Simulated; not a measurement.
# Sb4Sr4Li4, a composed functional: a self-consistent calculation at fixed positions

Program: an electronic-structure code (development build), plane waves with its own PAW datasets. The cell is a known structure type with other elements put in, at an estimated volume. It was generated, and needn't be a real material.

## Input

Lengths are in Å, energies in eV and positions fractional. Keys for the starting density, mixing and convergence are left out.

```yaml
crystal:
  lattice:
    - [7.853284, 0.0, 0.0]
    - [0.0, 4.638345, 0.0]
    - [0.0, 0.0, 8.258489]
  atoms:
    - { symbol: Sb, position: [0.27496, 0.25, 0.40622] }
    - { symbol: Sb, position: [0.22504, 0.75, 0.90622] }
    - { symbol: Sb, position: [0.77496, 0.25, 0.09378] }
    - { symbol: Sb, position: [0.72504, 0.75, 0.59378] }
    - { symbol: Sr, position: [0.00642, 0.25, 0.70636] }
    - { symbol: Sr, position: [0.49358, 0.75, 0.20636] }
    - { symbol: Sr, position: [0.50642, 0.25, 0.79364] }
    - { symbol: Sr, position: [0.99358, 0.75, 0.29364] }
    - { symbol: Li, position: [0.157, 0.25, 0.074] }
    - { symbol: Li, position: [0.343, 0.75, 0.574] }
    - { symbol: Li, position: [0.657, 0.25, 0.426] }
    - { symbol: Li, position: [0.843, 0.75, 0.926] }
kpoints:
  mp_grid: { grid: [3, 4, 2], shift: [0.0, 0.5, 0.0] }
magnetization:
  spin_polarized: false
scf:
  occupations: { method: fermi_dirac }
  lower_state_search: "off"
hamiltonian:
  pseudopotentials: { kind: paw }
  xc: { exchange: { rpw86: 0.55, pbe: 0.45 }, correlation: lyp }
basis:
  ecutwfc: 420
```

## Result

- Free energy: -41122.3223 eV per cell, -3426.8602 eV per atom (its zero depends on the PAW datasets)
- Energy extrapolated to zero smearing: -41122.3218 eV per cell
- Valence electrons: 112
- k-points at the start of the run: 8
- Spin: not polarised

Electrons near each atom are the smooth valence density's integral over a sphere (radii in Å: Sb 1.40, Sr 1.40, Li 1.40). The spheres may overlap, only waves up to 11 Å⁻¹ are summed, and the values aren't ionic charges.

| Atom | Electrons |
|---|---|
| Sb 1 | 13.35 |
| Sb 2 | 13.35 |
| Sb 3 | 13.35 |
| Sb 4 | 13.35 |
| Sr 5 | 8.08 |
| Sr 6 | 8.08 |
| Sr 7 | 8.08 |
| Sr 8 | 8.08 |
| Li 9 | 2.75 |
| Li 10 | 2.75 |
| Li 11 | 2.75 |
| Li 12 | 2.75 |

Long-wave Fourier components of the smooth valence density, as the integral over the cell of the density times exp(-iG·r), in electrons:

| h k l | d, Å | Re | Im |
|---|---|---|---|
| 1 0 1 | 5.691 | 3.33 | 0.00 |
| 1 0 -1 | 5.691 | 3.33 | 0.00 |
| 0 0 2 | 4.129 | 0.99 | 0.00 |
| 0 1 1 | 4.044 | -4.83 | 0.00 |
| 0 1 -1 | 4.044 | 4.83 | 0.00 |
| 2 0 0 | 3.927 | -20.9 | 0.00 |
| 1 0 2 | 3.655 | 32.2 | 0.00 |
| 1 0 -2 | 3.655 | -32.2 | 0.00 |
| 1 1 1 | 3.595 | 28.0 | 0.00 |
| 1 1 -1 | 3.595 | 28.0 | 0.00 |
| 1 -1 1 | 3.595 | -28.0 | 0.00 |
| 1 -1 -1 | 3.595 | -28.0 | 0.00 |
| 2 0 1 | 3.546 | 5.39 | 0.00 |
| 2 0 -1 | 3.546 | -5.39 | 0.00 |

This state isn't known to be the ground state.
